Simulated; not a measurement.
# ON, r2SCAN: a self-consistent calculation at fixed positions

Program: an electronic-structure code (development build), plane waves with its own PAW datasets. The system is an isolated atom, molecule or cluster in a periodic box.

## Input

Lengths are in Å, energies in eV and positions fractional. Keys for the starting density, mixing and convergence are left out.

```yaml
crystal:
  lattice:
    - [11.654078, 0.0, 0.0]
    - [0.0, 11.437013, 0.0]
    - [0.0, 0.0, 9.828274]
  atoms:
    - { symbol: O, position: [0.667278, 0.333595, 0.077001] }
    - { symbol: "N", position: [0.588475, 0.321137, 0.944255] }
kpoints:
  mp_grid: { grid: [1, 1, 1], shift: [0.0, 0.0, 0.0] }
magnetization:
  spin_polarized: false
scf:
  occupations: { method: fermi_dirac }
  lower_state_search: "off"
hamiltonian:
  pseudopotentials: { kind: paw }
  xc: r2scan
basis:
  ecutwfc: 500
```

## Result

- Free energy: -945.1097 eV per cell, -472.5548 eV per atom (its zero depends on the PAW datasets)
- Energy extrapolated to zero smearing: -944.9972 eV per cell
- Valence electrons: 11
- k-points at the start of the run: 1
- Spin: not polarised

Electrons near each atom are the smooth valence density's integral over a sphere (radii in Å: O 0.95, N 1.02). The spheres may overlap, only waves up to 11 Å⁻¹ are summed, and the values aren't ionic charges.

| Atom | Electrons |
|---|---|
| O 1 | 5.26 |
| N 2 | 4.18 |

Long-wave Fourier components of the smooth valence density, as its integral over the cell times exp(-iG·r), in electrons:

| h k l | d, Å | Re | Im |
|---|---|---|---|
| 1 0 0 | 11.654 | -6.98 | 7.66 |
| 0 1 0 | 11.437 | -5.02 | -9.40 |
| 0 0 1 | 9.828 | 9.61 | -1.12 |
| 1 1 0 | 8.163 | 9.65 | 2.44 |
| 1 -1 0 | 8.163 | -3.39 | -9.56 |
| 1 0 1 | 7.513 | -4.65 | 6.66 |
| 1 0 -1 | 7.513 | -7.62 | 6.65 |
| 0 1 1 | 7.454 | -5.27 | -7.56 |
| 0 1 -1 | 7.454 | -3.48 | -8.88 |
| 1 1 1 | 6.279 | 7.59 | 0.86 |
| 1 1 -1 | 6.279 | 9.22 | 3.51 |
| 1 -1 1 | 6.279 | -3.67 | -7.23 |
| 1 -1 -1 | 6.279 | -2.18 | -9.49 |
| 2 0 0 | 5.827 | -0.87 | -8.60 |

This state isn't known to be the ground state.
